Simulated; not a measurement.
# Be4C2, a composed functional: a self-consistent calculation at fixed positions

Program: an electronic-structure code (development build), plane waves with its own PAW datasets. The cell is strained, with displaced atoms. It was generated, and needn't be a real material.

## Input

Lengths are in Å, energies in eV and positions fractional. Keys for the starting density, mixing and convergence are left out.

```yaml
crystal:
  lattice:
    - [-4.4471, 2.096541, 2.041249]
    - [2.295228, -0.00702, 2.191626]
    - [2.269593, 2.170011, 0.018616]
  atoms:
    - { symbol: Be, position: [0.094123, 0.360135, 0.360578] }
    - { symbol: Be, position: [0.597948, 0.902443, 0.825817] }
    - { symbol: Be, position: [0.38656, 0.150026, 0.142115] }
    - { symbol: Be, position: [0.882185, 0.630898, 0.647443] }
    - { symbol: C, position: [0.985444, 0.041769, 0.957227] }
    - { symbol: C, position: [0.494458, 0.483952, 0.519155] }
kpoints:
  mp_grid: { grid: [4, 7, 7], shift: [0.0, 0.0, 0.5] }
magnetization:
  spin_polarized: false
scf:
  occupations: { method: fermi_dirac }
  lower_state_search: "off"
hamiltonian:
  pseudopotentials: { kind: paw }
  xc: { exchange: { rpbe: 0.26, slater: 0.74 }, correlation: pbesol }
basis:
  ecutwfc: 420
```

## Result

- Free energy: -836.8907 eV per cell, -139.4818 eV per atom (its zero depends on the PAW datasets)
- Energy extrapolated to zero smearing: -836.8897 eV per cell
- Valence electrons: 16
- k-points at the start of the run: 99
- Spin: not polarised

Electrons near each atom are the smooth valence density's integral over a sphere (radii in Å: Be 1.31, C 1.06). The spheres may overlap, only waves up to 11 Å⁻¹ are summed, and the values aren't ionic charges.

| Atom | Electrons |
|---|---|
| Be 1 | 3.04 |
| Be 2 | 3.14 |
| Be 3 | 3.02 |
| Be 4 | 3.13 |
| C 5 | 4.09 |
| C 6 | 4.09 |

Long-wave Fourier components of the smooth valence density, as its integral over the cell times exp(-iG·r), in electrons:

| h k l | d, Å | Re | Im |
|---|---|---|---|
| 1 0 0 | 4.916 | -0.02 | 0.25 |
| 1 -1 -1 | 2.728 | 0.00 | 0.12 |
| 0 1 0 | 2.641 | -0.03 | -0.94 |
| 0 0 1 | 2.624 | -0.13 | 0.94 |
| 1 -1 0 | 2.559 | 3.80 | 0.55 |
| 0 1 1 | 2.546 | 3.73 | -0.01 |
| 1 0 -1 | 2.521 | 3.98 | -0.06 |
| 2 0 0 | 2.458 | 4.08 | 0.52 |
| 2 -1 -1 | 2.252 | 2.35 | 0.29 |
| 1 0 1 | 2.153 | 2.19 | 0.34 |
| 1 1 0 | 2.148 | 2.22 | -0.05 |
| 2 -1 0 | 2.022 | -0.10 | 0.63 |
| 2 0 -1 | 1.991 | -0.02 | -0.34 |
| 1 1 1 | 1.973 | 0.00 | 0.11 |

This state isn't known to be the ground state.
